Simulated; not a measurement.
# Ir2Br6, PBE: a self-consistent calculation at fixed positions

Program: an electronic-structure code (development build), plane waves with its own PAW datasets. The cell is a known structure type with other elements put in, then strained and with its atoms displaced. It was generated, and needn't be a real material.

## Input

Lengths are in Å, energies in eV and positions fractional. Keys for the starting density, mixing and convergence are left out.

```yaml
crystal:
  lattice:
    - [5.865346, -0.010084, 0.035111]
    - [-0.010084, 5.887977, -0.005233]
    - [0.035111, -0.005233, 5.916996]
  atoms:
    - { symbol: Ir, position: [0.009045, 0.977506, 0.023845] }
    - { symbol: Ir, position: [0.503054, 0.488812, 0.50049] }
    - { symbol: Br, position: [0.282544, 0.962018, 0.514773] }
    - { symbol: Br, position: [0.482636, 0.722267, 0.035525] }
    - { symbol: Br, position: [0.783149, 0.00764, 0.498702] }
    - { symbol: Br, position: [0.501271, 0.225278, 0.994653] }
    - { symbol: Br, position: [0.981864, 0.516248, 0.757565] }
    - { symbol: Br, position: [0.988669, 0.49936, 0.249619] }
kpoints:
  mp_grid: { grid: [3, 3, 3], shift: [0.0, 0.0, 0.0] }
magnetization:
  spin_polarized: false
scf:
  occupations: { method: fermi_dirac }
  lower_state_search: "off"
hamiltonian:
  pseudopotentials: { kind: paw }
  xc: pbe
basis:
  ecutwfc: 420
```

## Result

- Free energy: -40559.4662 eV per cell, -5069.9333 eV per atom (its zero depends on the PAW datasets)
- Energy extrapolated to zero smearing: -40559.1357 eV per cell
- Valence electrons: 76
- k-points at the start of the run: 14
- Spin: not polarised

Electrons near each atom are the smooth valence density's integral over a sphere (radii in Å: Ir 1.40, Br 1.40). The spheres may overlap, only waves up to 11 Å⁻¹ are summed, and the values aren't ionic charges.

| Atom | Electrons |
|---|---|
| Ir 1 | 15.22 |
| Ir 2 | 15.21 |
| Br 3 | 5.87 |
| Br 4 | 5.87 |
| Br 5 | 5.86 |
| Br 6 | 5.86 |
| Br 7 | 5.86 |
| Br 8 | 5.86 |

Long-wave Fourier components of the smooth valence density, as the integral over the cell of the density times exp(-iG·r), in electrons:

| h k l | d, Å | Re | Im |
|---|---|---|---|
| 0 0 1 | 5.917 | -0.01 | -2.70 |
| 0 1 0 | 5.888 | -0.34 | 2.59 |
| 1 0 0 | 5.865 | -0.02 | -0.08 |
| 1 0 1 | 4.190 | 16.7 | -2.57 |
| 0 1 -1 | 4.177 | 15.2 | 3.05 |
| 0 1 1 | 4.170 | 16.8 | 0.36 |
| 1 -1 0 | 4.162 | 14.7 | -4.43 |
| 1 1 0 | 4.148 | 18.2 | 1.33 |
| 1 0 -1 | 4.141 | 16.5 | -0.17 |
| 1 -1 1 | 3.420 | 1.48 | -3.29 |
| 1 1 1 | 3.408 | -1.44 | -1.20 |
| 1 -1 -1 | 3.389 | -1.24 | 0.16 |
| 1 1 -1 | 3.385 | -0.30 | 2.48 |
| 0 0 2 | 2.958 | 24.0 | -4.13 |

This state isn't known to be the ground state.
